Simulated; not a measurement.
# Te4Sb2Ag2, r2SCAN: a self-consistent calculation at fixed positions

Program: an electronic-structure code (development build), plane waves with its own PAW datasets. The cell is a known structure type with other elements put in, at an estimated volume, with no exact symmetry. It was generated, and needn't be a real material.

## Input

Lengths are in Å, energies in eV and positions fractional. Keys for the starting density, mixing and convergence are left out.

```yaml
crystal:
  lattice:
    - [4.34265453, -0.04381394, -6.03870489]
    - [0.00100671, 4.33433422, 0.03169259]
    - [4.37493105, 0.04582737, 6.06152805]
  atoms:
    - { symbol: Te, position: [0.001412, 0.996377, 0.007396] }
    - { symbol: Te, position: [0.503202, 0.996588, 0.498767] }
    - { symbol: Te, position: [0.998262, 0.504144, 0.496102] }
    - { symbol: Te, position: [0.49845, 0.502308, 0.002717] }
    - { symbol: Sb, position: [0.245756, 0.008641, 0.751024] }
    - { symbol: Sb, position: [0.754881, 0.991109, 0.255856] }
    - { symbol: Ag, position: [0.247023, 0.500065, 0.251027] }
    - { symbol: Ag, position: [0.753657, 0.490453, 0.754478] }
kpoints:
  mp_grid: { grid: [3, 4, 3], shift: [0.5, 0.0, 0.0] }
magnetization:
  spin_polarized: false
scf:
  occupations: { method: gaussian, width: 0.0211 }
  lower_state_search: "off"
hamiltonian:
  pseudopotentials: { kind: paw }
  xc: r2scan
basis:
  ecutwfc: 500
```

## Result

- Free energy: -56185.6774 eV per cell, -7023.2097 eV per atom (its zero depends on the PAW datasets)
- Energy extrapolated to zero smearing: -56185.6774 eV per cell
- Valence electrons: 132
- k-points at the start of the run: 19
- Spin: not polarised

Electrons near each atom are the smooth valence density's integral over a sphere (radii in Å: Te 1.40, Sb 1.40, Ag 1.40). The spheres may overlap, only waves up to 11 Å⁻¹ are summed, and the values aren't ionic charges.

| Atom | Electrons |
|---|---|
| Te 1 | 14.08 |
| Te 2 | 14.06 |
| Te 3 | 14.08 |
| Te 4 | 14.06 |
| Sb 5 | 12.92 |
| Sb 6 | 12.95 |
| Ag 7 | 17.92 |
| Ag 8 | 17.90 |

Long-wave Fourier components of the smooth valence density, as the integral over the cell of the density times exp(-iG·r), in electrons:

| h k l | d, Å | Re | Im |
|---|---|---|---|
| 0 0 1 | 7.091 | -0.03 | -1.36 |
| 1 0 0 | 7.055 | 1.47 | 0.17 |
| 1 0 -1 | 6.050 | 8.67 | -0.03 |
| 1 0 1 | 4.359 | -8.46 | -1.08 |
| 0 1 0 | 4.334 | -8.41 | 0.12 |
| 0 1 1 | 3.713 | 1.37 | -0.26 |
| 1 -1 0 | 3.707 | 0.25 | 0.02 |
| 0 1 -1 | 3.683 | -2.63 | -0.06 |
| 1 1 0 | 3.679 | -0.27 | 0.26 |
| 1 0 -2 | 3.668 | 0.03 | 0.42 |
| 2 0 -1 | 3.653 | 0.03 | 1.26 |
| 1 -1 -1 | 3.548 | -5.21 | 0.24 |
| 0 0 2 | 3.545 | -5.25 | 1.16 |
| 2 0 0 | 3.528 | -5.26 | 0.02 |

This state isn't known to be the ground state.
